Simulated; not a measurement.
# Ag2Al2S4Bi, r2SCAN: a self-consistent calculation at fixed positions

Program: an electronic-structure code (development build), plane waves with its own PAW datasets. The cell is a crystal's, with a point defect. It was generated, and needn't be a real material.

## Input

Lengths are in Å, energies in eV and positions fractional. Keys for the starting density, mixing and convergence are left out.

```yaml
crystal:
  lattice:
    - [0.09303, 6.011476, -0.044399]
    - [6.138025, 0.09303, -0.03418]
    - [3.146317, 3.092247, -5.508552]
  atoms:
    - { symbol: Ag, position: [0.994974, 0.008201, 0.987436] }
    - { symbol: Ag, position: [0.742571, 0.249292, 0.510389] }
    - { symbol: Al, position: [0.506009, 0.502223, 0.992967] }
    - { symbol: Al, position: [0.238011, 0.742818, 0.512513] }
    - { symbol: S, position: [0.369789, 0.423141, 0.758545] }
    - { symbol: S, position: [0.575716, 0.117764, 0.253094] }
    - { symbol: S, position: [0.872423, 0.830222, 0.740198] }
    - { symbol: S, position: [0.170217, 0.622604, 0.247991] }
    - { symbol: Bi, position: [0.217574, 0.287024, 0.487855] }
kpoints:
  mp_grid: { grid: [4, 4, 4], shift: [0.5, 0.5, 0.5] }
magnetization:
  spin_polarized: false
scf:
  occupations: { method: fermi_dirac }
  lower_state_search: "off"
hamiltonian:
  pseudopotentials: { kind: paw }
  xc: r2scan
basis:
  ecutwfc: 500
```

## Result

- Free energy: -32320.7680 eV per cell, -3591.1964 eV per atom (its zero depends on the PAW datasets)
- Energy extrapolated to zero smearing: -32320.7062 eV per cell
- Valence electrons: 83
- k-points at the start of the run: 32
- Spin: not polarised

Electrons near each atom are the smooth valence density's integral over a sphere (radii in Å: Ag 1.40, Al 1.40, S 1.32, Bi 1.40). The spheres may overlap, only waves up to 11 Å⁻¹ are summed, and the values aren't ionic charges.

| Atom | Electrons |
|---|---|
| Ag 1 | 17.99 |
| Ag 2 | 17.98 |
| Al 3 | 2.23 |
| Al 4 | 2.16 |
| S 5 | 5.40 |
| S 6 | 5.42 |
| S 7 | 5.44 |
| S 8 | 5.80 |
| Bi 9 | 13.48 |

Long-wave Fourier components of the smooth valence density, as its integral over the cell times exp(-iG·r), in electrons:

| h k l | d, Å | Re | Im |
|---|---|---|---|
| 0 0 1 | 5.469 | -12.0 | 1.73 |
| 0 1 1 | 5.376 | 15.3 | 24.6 |
| 0 1 0 | 5.327 | 10.3 | -25.2 |
| 1 0 1 | 5.299 | 9.01 | -0.12 |
| 1 0 0 | 5.235 | 14.7 | 1.88 |
| 1 1 1 | 4.360 | 10.8 | 1.78 |
| 1 -1 0 | 4.229 | 9.65 | 5.46 |
| 1 1 2 | 3.440 | 20.2 | -12.4 |
| 1 1 0 | 3.379 | 19.4 | 12.8 |
| 1 -1 1 | 3.350 | 20.4 | 9.66 |
| 1 -1 -1 | 3.341 | 20.2 | -13.3 |
| 0 1 2 | 3.149 | 11.9 | -20.9 |
| 1 0 2 | 3.137 | 17.7 | 7.89 |
| 0 1 -1 | 3.119 | 14.8 | 19.8 |

This state isn't known to be the ground state.
